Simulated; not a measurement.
# DyO6ReBa2, PBE: a self-consistent calculation at fixed positions

Program: an electronic-structure code (development build), plane waves with its own PAW datasets. The cell is strained, with displaced atoms. It was generated, and needn't be a real material.

## Input

Lengths are in Å, energies in eV and positions fractional. Keys for the starting density, mixing and convergence are left out.

```yaml
crystal:
  lattice:
    - [0.003519, 4.354388, 4.351927]
    - [4.356952, 0.001123, 4.354323]
    - [4.345028, 4.344859, 0.013047]
  atoms:
    - { symbol: Dy, position: [0.504307, 0.49666, 0.497506] }
    - { symbol: O, position: [0.752007, 0.233776, 0.25755] }
    - { symbol: O, position: [0.243766, 0.764642, 0.231052] }
    - { symbol: O, position: [0.242855, 0.771371, 0.747927] }
    - { symbol: O, position: [0.75418, 0.251926, 0.726517] }
    - { symbol: O, position: [0.255314, 0.253575, 0.749507] }
    - { symbol: O, position: [0.745286, 0.739843, 0.254361] }
    - { symbol: Re, position: [0.995196, 0.995981, 0.998048] }
    - { symbol: Ba, position: [0.241624, 0.246402, 0.261266] }
    - { symbol: Ba, position: [0.751039, 0.752665, 0.737327] }
kpoints:
  mp_grid: { grid: [4, 4, 4], shift: [0.0, 0.5, 0.0] }
magnetization:
  spin_polarized: false
scf:
  occupations: { method: methfessel_paxton, width: 0.0593 }
  lower_state_search: "off"
hamiltonian:
  pseudopotentials: { kind: paw }
  xc: pbe
basis:
  ecutwfc: 420
```

## Result

- Free energy: -36781.5591 eV per cell, -3678.1559 eV per atom (its zero depends on the PAW datasets)
- Energy extrapolated to zero smearing: -36781.5528 eV per cell
- Valence electrons: 91
- k-points at the start of the run: 32
- Spin: not polarised

Electrons near each atom are the smooth valence density's integral over a sphere (radii in Å: Dy 1.40, O 0.95, Re 1.40, Ba 1.40). The spheres may overlap, only waves up to 11 Å⁻¹ are summed, and the values aren't ionic charges.

| Atom | Electrons |
|---|---|
| Dy 1 | 18.34 |
| O 2 | 5.60 |
| O 3 | 5.59 |
| O 4 | 5.60 |
| O 5 | 5.62 |
| O 6 | 5.59 |
| O 7 | 5.61 |
| Re 8 | 13.31 |
| Ba 9 | 7.32 |
| Ba 10 | 7.32 |

Long-wave Fourier components of the smooth valence density, as its integral over the cell times exp(-iG·r), in electrons:

| h k l | d, Å | Re | Im |
|---|---|---|---|
| 1 1 1 | 5.028 | -4.77 | 0.57 |
| 0 1 0 | 5.026 | -3.30 | -0.15 |
| 1 0 0 | 5.022 | -4.11 | 0.82 |
| 0 0 1 | 5.008 | -6.46 | -0.12 |
| 0 1 1 | 4.349 | 25.7 | 2.20 |
| 1 0 1 | 4.349 | 25.7 | -1.69 |
| 1 1 0 | 4.347 | 25.6 | -0.48 |
| 1 2 1 | 3.080 | 19.2 | 1.78 |
| 1 -1 0 | 3.078 | 19.2 | -1.47 |
| 2 1 1 | 3.078 | 19.1 | 0.05 |
| 1 1 2 | 3.072 | 19.2 | -0.52 |
| 0 1 -1 | 3.071 | 19.1 | 1.57 |
| 1 0 -1 | 3.069 | 18.9 | -1.83 |
| 0 2 1 | 2.626 | -5.81 | -0.12 |

This state isn't known to be the ground state.
